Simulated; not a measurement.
# Sr2Cu6P5, BLYP: a self-consistent calculation at fixed positions

Program: an electronic-structure code (development build), plane waves with its own PAW datasets. The cell matches entry 4330062 of the Crystallography Open Database, at 0.970 times its volume per atom.

## Input

Lengths are in Å, energies in eV and positions fractional. Keys for the starting density, mixing and convergence are left out.

```yaml
crystal:
  lattice:
    - [-2.03728919, 2.03728919, 12.20027367]
    - [2.03728919, -2.03728919, 12.20027367]
    - [2.03728919, 2.03728919, -12.20027367]
  atoms:
    - { symbol: Sr, position: [0.35112, 0.35112, 0.0] }
    - { symbol: Sr, position: [0.64888, 0.64888, 0.0] }
    - { symbol: Cu, position: [0.05213, 0.55213, 0.5] }
    - { symbol: Cu, position: [0.55213, 0.05213, 0.5] }
    - { symbol: Cu, position: [0.94787, 0.44787, 0.5] }
    - { symbol: Cu, position: [0.44787, 0.94787, 0.5] }
    - { symbol: Cu, position: [0.75, 0.25, 0.5] }
    - { symbol: Cu, position: [0.25, 0.75, 0.5] }
    - { symbol: P, position: [0.5, 0.5, 0.0] }
    - { symbol: P, position: [0.10411, 0.10411, 0.0] }
    - { symbol: P, position: [0.89589, 0.89589, 0.0] }
    - { symbol: P, position: [0.19803, 0.19803, 0.0] }
    - { symbol: P, position: [0.80197, 0.80197, 0.0] }
kpoints:
  mp_grid: { grid: [5, 5, 6], shift: [0.0, 0.0, 0.0] }
magnetization:
  spin_polarized: false
scf:
  occupations: { method: tetrahedron }
  lower_state_search: "off"
hamiltonian:
  pseudopotentials: { kind: paw }
  xc: blyp
basis:
  ecutwfc: 420
```

## Result

- Free energy: -50721.7330 eV per cell, -3901.6718 eV per atom (its zero depends on the PAW datasets)
- Valence electrons: 159
- k-points at the start of the run: 48
- Spin: not polarised

Electrons near each atom are the smooth valence density's integral over a sphere (radii in Å: Sr 1.40, Cu 1.40, P 1.39). The spheres may overlap, only waves up to 11 Å⁻¹ are summed, and the values aren't ionic charges.

| Atom | Electrons |
|---|---|
| Sr 1 | 8.22 |
| Sr 2 | 8.22 |
| Cu 3 | 18.73 |
| Cu 4 | 18.73 |
| Cu 5 | 18.73 |
| Cu 6 | 18.73 |
| Cu 7 | 18.70 |
| Cu 8 | 18.70 |
| P 9 | 4.76 |
| P 10 | 4.80 |
| P 11 | 4.80 |
| P 12 | 4.75 |
| P 13 | 4.75 |

Long-wave Fourier components of the smooth valence density, as its integral over the cell times exp(-iG·r), in electrons:

| h k l | d, Å | Re | Im |
|---|---|---|---|
| 1 1 -1 | 12.200 | 16.0 | 0.00 |
| 2 2 -2 | 6.100 | 39.6 | 0.00 |
| 3 3 -3 | 4.067 | -46.8 | 0.00 |
| 0 1 0 | 4.019 | -3.87 | 0.00 |
| 0 1 -1 | 4.019 | -3.87 | 0.00 |
| 1 0 0 | 4.019 | -3.87 | 0.00 |
| 1 0 -1 | 4.019 | -3.87 | 0.00 |
| 1 2 -2 | 3.643 | 2.04 | 0.00 |
| 1 2 -1 | 3.643 | 2.04 | 0.00 |
| 2 1 -2 | 3.643 | 2.04 | 0.00 |
| 2 1 -1 | 3.643 | 2.04 | 0.00 |
| 2 3 -3 | 3.128 | -1.58 | 0.00 |
| 3 2 -3 | 3.128 | -1.58 | 0.00 |
| 2 3 -2 | 3.128 | -1.58 | 0.00 |

This state isn't known to be the ground state.
